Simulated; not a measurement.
# Ni2Ti2, a composed functional: a self-consistent calculation at fixed positions

Program: an electronic-structure code (development build), plane waves with its own PAW datasets. The cell is strained, with displaced atoms. It was generated, and needn't be a real material.

## Input

Lengths are in Å, energies in eV and positions fractional. Keys for the starting density, mixing and convergence are left out.

```yaml
crystal:
  lattice:
    - [4.361811, -0.087082, 0.079234]
    - [-0.079319, 4.124457, 0.12715]
    - [-0.273261, 0.092956, 2.774859]
  atoms:
    - { symbol: Ni, position: [0.175806, 0.739289, 0.035313] }
    - { symbol: Ni, position: [0.823735, 0.263373, 0.966447] }
    - { symbol: Ti, position: [0.281826, 0.269469, 0.549766] }
    - { symbol: Ti, position: [0.723052, 0.739937, 0.48546] }
kpoints:
  mp_grid: { grid: [4, 5, 6], shift: [0.0, 0.0, 0.5] }
magnetization:
  spin_polarized: false
scf:
  occupations: { method: fermi_dirac }
  lower_state_search: "off"
hamiltonian:
  pseudopotentials: { kind: paw }
  xc: { exchange: r2scan, correlation: pbe }
basis:
  ecutwfc: 500
```

## Result

- Free energy: -16698.6557 eV per cell, -4174.6639 eV per atom (its zero depends on the PAW datasets)
- Energy extrapolated to zero smearing: -16698.5909 eV per cell
- Valence electrons: 60
- k-points at the start of the run: 60
- Spin: not polarised

Electrons near each atom are the smooth valence density's integral over a sphere (radii in Å: Ni 1.38, Ti 1.40). The spheres may overlap, only waves up to 11 Å⁻¹ are summed, and the values aren't ionic charges.

| Atom | Electrons |
|---|---|
| Ni 1 | 18.20 |
| Ni 2 | 18.20 |
| Ti 3 | 11.26 |
| Ti 4 | 11.27 |

Long-wave Fourier components of the smooth valence density, as its integral over the cell times exp(-iG·r), in electrons:

| h k l | d, Å | Re | Im |
|---|---|---|---|
| 1 0 0 | 4.347 | 10.7 | 0.07 |
| 0 1 0 | 4.116 | -4.01 | 0.07 |
| 1 -1 0 | 3.040 | -10.8 | -0.04 |
| 1 1 0 | 2.940 | 9.42 | 0.46 |
| 0 0 1 | 2.775 | 12.4 | 1.34 |
| 1 0 -1 | 2.427 | 15.0 | 0.08 |
| 0 1 1 | 2.371 | 6.72 | -0.52 |
| 1 0 1 | 2.260 | 9.72 | -0.55 |
| 0 1 -1 | 2.237 | -7.80 | -0.08 |
| 2 0 0 | 2.173 | -23.2 | 0.26 |
| 1 -1 -1 | 2.161 | -28.7 | -1.58 |
| 0 2 0 | 2.058 | -30.8 | 0.93 |
| 1 1 -1 | 2.026 | 25.0 | 0.61 |
| 1 1 1 | 2.010 | 28.3 | -1.57 |

This state isn't known to be the ground state.
